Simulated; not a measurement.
# CaF6Pd, PBE: a self-consistent calculation at fixed positions

Program: an electronic-structure code (development build), plane waves with its own PAW datasets. The cell is disordered. It was generated, and needn't be a real material.

## Input

Lengths are in Å, energies in eV and positions fractional. Keys for the starting density, mixing and convergence are left out.

```yaml
crystal:
  lattice:
    - [4.768699, 0.734038, -0.625523]
    - [0.217554, 4.801221, 0.592015]
    - [1.208141, 0.329037, 5.321875]
  atoms:
    - { symbol: Ca, position: [0.507215, 0.271446, 0.023683] }
    - { symbol: F, position: [0.976949, 0.829783, 0.988812] }
    - { symbol: F, position: [0.966083, 0.454898, 0.189672] }
    - { symbol: F, position: [0.342038, 0.846166, 0.808669] }
    - { symbol: F, position: [0.320651, 0.700228, 0.507864] }
    - { symbol: F, position: [0.27141, 0.318883, 0.512916] }
    - { symbol: F, position: [0.688038, 0.657939, 0.374125] }
    - { symbol: Pd, position: [0.878202, 0.036446, 0.533651] }
kpoints:
  mp_grid: { grid: [4, 4, 4], shift: [0.0, 0.0, 0.5] }
magnetization:
  spin_polarized: false
scf:
  occupations: { method: fermi_dirac }
  lower_state_search: "off"
hamiltonian:
  pseudopotentials: { kind: paw }
  xc: pbe
basis:
  ecutwfc: 420
```

## Result

- Free energy: -13629.3265 eV per cell, -1703.6658 eV per atom (its zero depends on the PAW datasets)
- Energy extrapolated to zero smearing: -13629.1649 eV per cell
- Valence electrons: 70
- k-points at the start of the run: 32
- Spin: not polarised

Electrons near each atom are the smooth valence density's integral over a sphere (radii in Å: Ca 1.40, F 0.96, Pd 1.40). The spheres may overlap, only waves up to 11 Å⁻¹ are summed, and the values aren't ionic charges.

| Atom | Electrons |
|---|---|
| Ca 1 | 8.10 |
| F 2 | 6.53 |
| F 3 | 6.55 |
| F 4 | 6.55 |
| F 5 | 6.47 |
| F 6 | 6.54 |
| F 7 | 6.50 |
| Pd 8 | 16.65 |

Long-wave Fourier components of the smooth valence density, as its integral over the cell times exp(-iG·r), in electrons:

| h k l | d, Å | Re | Im |
|---|---|---|---|
| 0 0 1 | 5.356 | -13.7 | -1.18 |
| 1 0 0 | 4.776 | 6.49 | 1.29 |
| 0 1 0 | 4.692 | 5.93 | 4.04 |
| 0 1 1 | 3.881 | -8.28 | 13.2 |
| 1 0 1 | 3.694 | 4.60 | -5.50 |
| 1 1 0 | 3.658 | 8.98 | 7.81 |
| 1 0 -1 | 3.448 | -11.9 | 2.03 |
| 1 1 1 | 3.328 | -8.93 | 13.9 |
| 0 1 -1 | 3.259 | -1.38 | -13.2 |
| 1 -1 0 | 3.104 | 5.97 | 4.59 |
| 1 1 -1 | 2.785 | -4.25 | -7.21 |
| 1 -1 -1 | 2.772 | -7.88 | -20.2 |
| 0 0 2 | 2.678 | 21.9 | -1.41 |
| 1 -1 1 | 2.607 | -13.0 | -23.2 |

This state isn't known to be the ground state.
